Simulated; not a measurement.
# O4IPrBi2, BLYP: a self-consistent calculation at fixed positions

Program: an electronic-structure code (development build), plane waves with its own PAW datasets. The cell is a slab in vacuum. It was generated, and needn't be a real material.

## Input

Lengths are in Å, energies in eV and positions fractional. Keys for the starting density, mixing and convergence are left out.

```yaml
crystal:
  lattice:
    - [9.826814, 0.0, 0.0]
    - [-0.008131, 3.985086, 0.0]
    - [0.0, 0.0, 16.799604]
  atoms:
    - { symbol: O, position: [0.847722, 0.504731, 0.062146] }
    - { symbol: O, position: [0.825949, 0.970814, 0.182579] }
    - { symbol: O, position: [0.159158, 0.494791, 0.058097] }
    - { symbol: O, position: [0.131754, 0.000728, 0.181404] }
    - { symbol: I, position: [0.494723, 0.990805, 0.055071] }
    - { symbol: Pr, position: [0.998504, 0.990658, 0.0618] }
    - { symbol: Bi, position: [0.730669, 0.510205, 0.182047] }
    - { symbol: Bi, position: [0.264084, 0.495205, 0.178049] }
kpoints:
  mp_grid: { grid: [2, 5, 1], shift: [0.0, 0.5, 0.0] }
magnetization:
  spin_polarized: false
scf:
  occupations: { method: methfessel_paxton, width: 0.0743 }
  lower_state_search: "off"
hamiltonian:
  pseudopotentials: { kind: paw }
  xc: blyp
basis:
  ecutwfc: 420
```

## Result

- Free energy: -41613.9327 eV per cell, -5201.7416 eV per atom (its zero depends on the PAW datasets)
- Energy extrapolated to zero smearing: -41613.9244 eV per cell
- Valence electrons: 84
- k-points at the start of the run: 6
- Spin: not polarised

Electrons near each atom are the smooth valence density's integral over a sphere (radii in Å: O 0.95, I 1.40, Pr 1.40, Bi 1.40). The spheres may overlap, only waves up to 11 Å⁻¹ are summed, and the values aren't ionic charges.

| Atom | Electrons |
|---|---|
| O 1 | 5.55 |
| O 2 | 5.62 |
| O 3 | 5.54 |
| O 4 | 5.54 |
| I 5 | 15.03 |
| Pr 6 | 10.28 |
| Bi 7 | 12.69 |
| Bi 8 | 12.56 |

Long-wave Fourier components of the smooth valence density, as the integral over the cell of the density times exp(-iG·r), in electrons:

| h k l | d, Å | Re | Im |
|---|---|---|---|
| 0 0 1 | 16.800 | 55.9 | -52.0 |
| 1 0 0 | 9.827 | 5.98 | 0.28 |
| 1 0 1 | 8.482 | 3.98 | -5.61 |
| 1 0 -1 | 8.482 | 2.24 | 4.47 |
| 0 0 2 | 8.400 | 4.02 | -55.8 |
| 1 0 2 | 6.385 | -2.26 | -6.73 |
| 1 0 -2 | 6.385 | -2.31 | 3.37 |
| 0 0 3 | 5.600 | -18.0 | -22.5 |
| 2 0 0 | 4.913 | -7.17 | -0.48 |
| 1 0 3 | 4.865 | -5.92 | -1.98 |
| 1 0 -3 | 4.865 | -3.07 | -0.24 |
| 2 0 1 | 4.716 | 5.09 | 16.7 |
| 2 0 -1 | 4.716 | 7.15 | -15.8 |
| 2 0 2 | 4.241 | 27.4 | 8.83 |

This state isn't known to be the ground state. Spin polarisation was switched off, and a magnetic state may lie much lower.
